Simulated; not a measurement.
# Sr2Be2As2O2, PBE: a self-consistent calculation at fixed positions

Program: an electronic-structure code (development build), plane waves with its own PAW datasets. The cell is a known structure type with other elements put in, at an estimated volume. It was generated, and needn't be a real material.

## Input

Lengths are in Å, energies in eV and positions fractional. Keys for the starting density, mixing and convergence are left out.

```yaml
crystal:
  lattice:
    - [4.002321, 0.0, 0.0]
    - [0.0, 4.002321, 0.0]
    - [0.0, 0.0, 8.899847]
  atoms:
    - { symbol: Sr, position: [0.25, 0.25, 0.1365] }
    - { symbol: Sr, position: [0.75, 0.75, 0.8635] }
    - { symbol: Be, position: [0.75, 0.25, 0.5] }
    - { symbol: Be, position: [0.25, 0.75, 0.5] }
    - { symbol: As, position: [0.25, 0.25, 0.6625] }
    - { symbol: As, position: [0.75, 0.75, 0.3375] }
    - { symbol: O, position: [0.75, 0.25, 0.0] }
    - { symbol: O, position: [0.25, 0.75, 0.0] }
kpoints:
  mp_grid: { grid: [5, 5, 2], shift: [0.0, 0.0, 0.5] }
magnetization:
  spin_polarized: false
scf:
  occupations: { method: fermi_dirac }
  lower_state_search: "off"
hamiltonian:
  pseudopotentials: { kind: paw }
  xc: pbe
basis:
  ecutwfc: 420
```

## Result

- Free energy: -18124.4533 eV per cell, -2265.5567 eV per atom (its zero depends on the PAW datasets)
- Energy extrapolated to zero smearing: -18124.3652 eV per cell
- Valence electrons: 66
- k-points at the start of the run: 6
- Spin: not polarised

Electrons near each atom are the smooth valence density's integral over a sphere (radii in Å: Sr 1.40, Be 1.31, As 1.40, O 0.95). The spheres may overlap, only waves up to 11 Å⁻¹ are summed, and the values aren't ionic charges.

| Atom | Electrons |
|---|---|
| Sr 1 | 8.27 |
| Sr 2 | 8.27 |
| Be 3 | 1.64 |
| Be 4 | 1.64 |
| As 5 | 14.00 |
| As 6 | 14.00 |
| O 7 | 5.59 |
| O 8 | 5.59 |

Long-wave Fourier components of the smooth valence density, as its integral over the cell times exp(-iG·r), in electrons:

| h k l | d, Å | Re | Im |
|---|---|---|---|
| 0 0 1 | 8.900 | 5.26 | 0.00 |
| 0 1 1 | 3.650 | 10.5 | 0.00 |
| 0 1 -1 | 3.650 | -10.5 | 0.00 |
| 1 0 1 | 3.650 | 10.5 | 0.00 |
| 1 0 -1 | 3.650 | -10.5 | 0.00 |
| 0 1 2 | 2.976 | -27.0 | 0.00 |
| 0 1 -2 | 2.976 | 27.0 | 0.00 |
| 1 0 2 | 2.976 | -27.0 | 0.00 |
| 1 0 -2 | 2.976 | 27.0 | 0.00 |
| 0 0 3 | 2.967 | 20.0 | 0.00 |
| 1 1 0 | 2.830 | -18.5 | 0.00 |
| 1 -1 0 | 2.830 | 18.5 | 0.00 |
| 1 1 1 | 2.697 | 12.1 | 0.00 |
| 1 1 -1 | 2.697 | 12.1 | 0.00 |

This state isn't known to be the ground state.
